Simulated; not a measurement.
# Sb3Ti2Cu, PBE: a self-consistent calculation at fixed positions

Program: an electronic-structure code (development build), plane waves with its own PAW datasets. The cell is strained, with displaced atoms. It was generated, and needn't be a real material.

## Input

Lengths are in Å, energies in eV and positions fractional. Keys for the starting density, mixing and convergence are left out.

```yaml
crystal:
  lattice:
    - [3.863568, 0.003476, 0.006506]
    - [0.003476, 3.834562, -0.057757]
    - [0.014334, -0.127243, 8.611325]
  atoms:
    - { symbol: Sb, position: [0.022733, 0.541812, 0.433386] }
    - { symbol: Sb, position: [0.394841, 0.843054, 0.570645] }
    - { symbol: Ti, position: [0.930623, 0.542366, 0.724688] }
    - { symbol: Ti, position: [0.442202, 0.007283, 0.314979] }
    - { symbol: Sb, position: [0.421201, 0.561427, 0.000329] }
    - { symbol: Cu, position: [0.967895, 0.062434, 0.000753] }
kpoints:
  mp_grid: { grid: [5, 5, 2], shift: [0.5, 0.5, 0.5] }
magnetization:
  spin_polarized: false
scf:
  occupations: { method: fermi_dirac }
  lower_state_search: "off"
hamiltonian:
  pseudopotentials: { kind: paw }
  xc: pbe
basis:
  ecutwfc: 420
```

## Result

- Free energy: -31072.4126 eV per cell, -5178.7354 eV per atom (its zero depends on the PAW datasets)
- Energy extrapolated to zero smearing: -31072.3113 eV per cell
- Valence electrons: 88
- k-points at the start of the run: 25
- Spin: not polarised

Electrons near each atom are the smooth valence density's integral over a sphere (radii in Å: Sb 1.40, Ti 1.40, Cu 1.40). The spheres may overlap, only waves up to 11 Å⁻¹ are summed, and the values aren't ionic charges.

| Atom | Electrons |
|---|---|
| Sb 1 | 13.83 |
| Sb 2 | 13.96 |
| Ti 3 | 10.95 |
| Ti 4 | 11.04 |
| Sb 5 | 13.13 |
| Cu 6 | 18.44 |

Long-wave Fourier components of the smooth valence density, as its integral over the cell times exp(-iG·r), in electrons:

| h k l | d, Å | Re | Im |
|---|---|---|---|
| 0 0 1 | 8.608 | 0.80 | 0.98 |
| 0 0 2 | 4.304 | 27.5 | 3.27 |
| 1 0 0 | 3.864 | 8.29 | -9.40 |
| 0 1 0 | 3.833 | 0.92 | 11.4 |
| 0 1 -1 | 3.541 | 11.9 | -3.40 |
| 1 0 1 | 3.529 | 2.33 | 12.7 |
| 1 0 -1 | 3.520 | 10.4 | -0.94 |
| 0 1 1 | 3.464 | 1.91 | -21.1 |
| 0 1 -2 | 2.906 | -0.41 | 4.76 |
| 1 0 2 | 2.880 | 5.94 | -1.90 |
| 1 0 -2 | 2.870 | 6.62 | -11.0 |
| 0 0 3 | 2.869 | 27.9 | -3.95 |
| 0 1 2 | 2.821 | 9.07 | -0.37 |
| 1 1 0 | 2.724 | 1.79 | -9.94 |

This state isn't known to be the ground state.
